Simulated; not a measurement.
# Eu, r2SCAN: a self-consistent calculation at fixed positions

Program: an electronic-structure code (development build), plane waves with its own PAW datasets. The system is an isolated atom, molecule or cluster in a periodic box.

## Input

Lengths are in Å, energies in eV and positions fractional. Keys for the starting density, mixing and convergence are left out.

```yaml
crystal:
  lattice:
    - [11.545022, 0.0, 0.0]
    - [0.0, 11.494113, 0.0]
    - [0.0, 0.0, 8.27656]
  atoms:
    - { symbol: Eu, position: [0.894739, 0.017108, 0.676782] }
kpoints:
  mp_grid: { grid: [1, 1, 1], shift: [0.0, 0.0, 0.0] }
magnetization:
  spin_polarized: false
scf:
  occupations: { method: fermi_dirac, width: 0.0751 }
hamiltonian:
  pseudopotentials: { kind: paw }
  xc: r2scan
basis:
  ecutwfc: 500
```

## Result

- Free energy: -8770.0142 eV per cell, -8770.0142 eV per atom (its zero depends on the PAW datasets)
- Energy extrapolated to zero smearing: -8769.9609 eV per cell
- Valence electrons: 17
- k-points at the start of the run: 1 (the crystal's symmetry wasn't imposed)
- Spin: not polarised

Electrons near each atom are the smooth valence density's integral over a sphere (radii in Å: Eu 1.40). The spheres may overlap, only waves up to 11 Å⁻¹ are summed, and the values aren't ionic charges.

| Atom | Electrons |
|---|---|
| Eu 1 | 14.65 |

Long-wave Fourier components of the smooth valence density, as its integral over the cell times exp(-iG·r), in electrons:

| h k l | d, Å | Re | Im |
|---|---|---|---|
| 1 0 0 | 11.545 | 12.7 | 9.86 |
| 0 1 0 | 11.494 | 15.9 | -1.72 |
| 0 0 1 | 8.277 | -6.74 | 13.6 |
| 1 1 0 | 8.146 | 13.0 | 8.01 |
| 1 -1 0 | 8.146 | 10.9 | 10.6 |
| 1 0 1 | 6.727 | -13.1 | 6.30 |
| 1 0 -1 | 6.727 | 2.90 | -14.2 |
| 0 1 1 | 6.716 | -5.00 | 13.6 |
| 0 1 -1 | 6.716 | -7.79 | -12.2 |
| 1 1 1 | 5.806 | -11.8 | 7.34 |
| 1 1 -1 | 5.806 | 1.30 | -13.8 |
| 1 -1 1 | 5.806 | -13.1 | 4.66 |
| 1 -1 -1 | 5.806 | 4.22 | -13.2 |
| 2 0 0 | 5.772 | 3.42 | 13.5 |

This state isn't known to be the ground state.
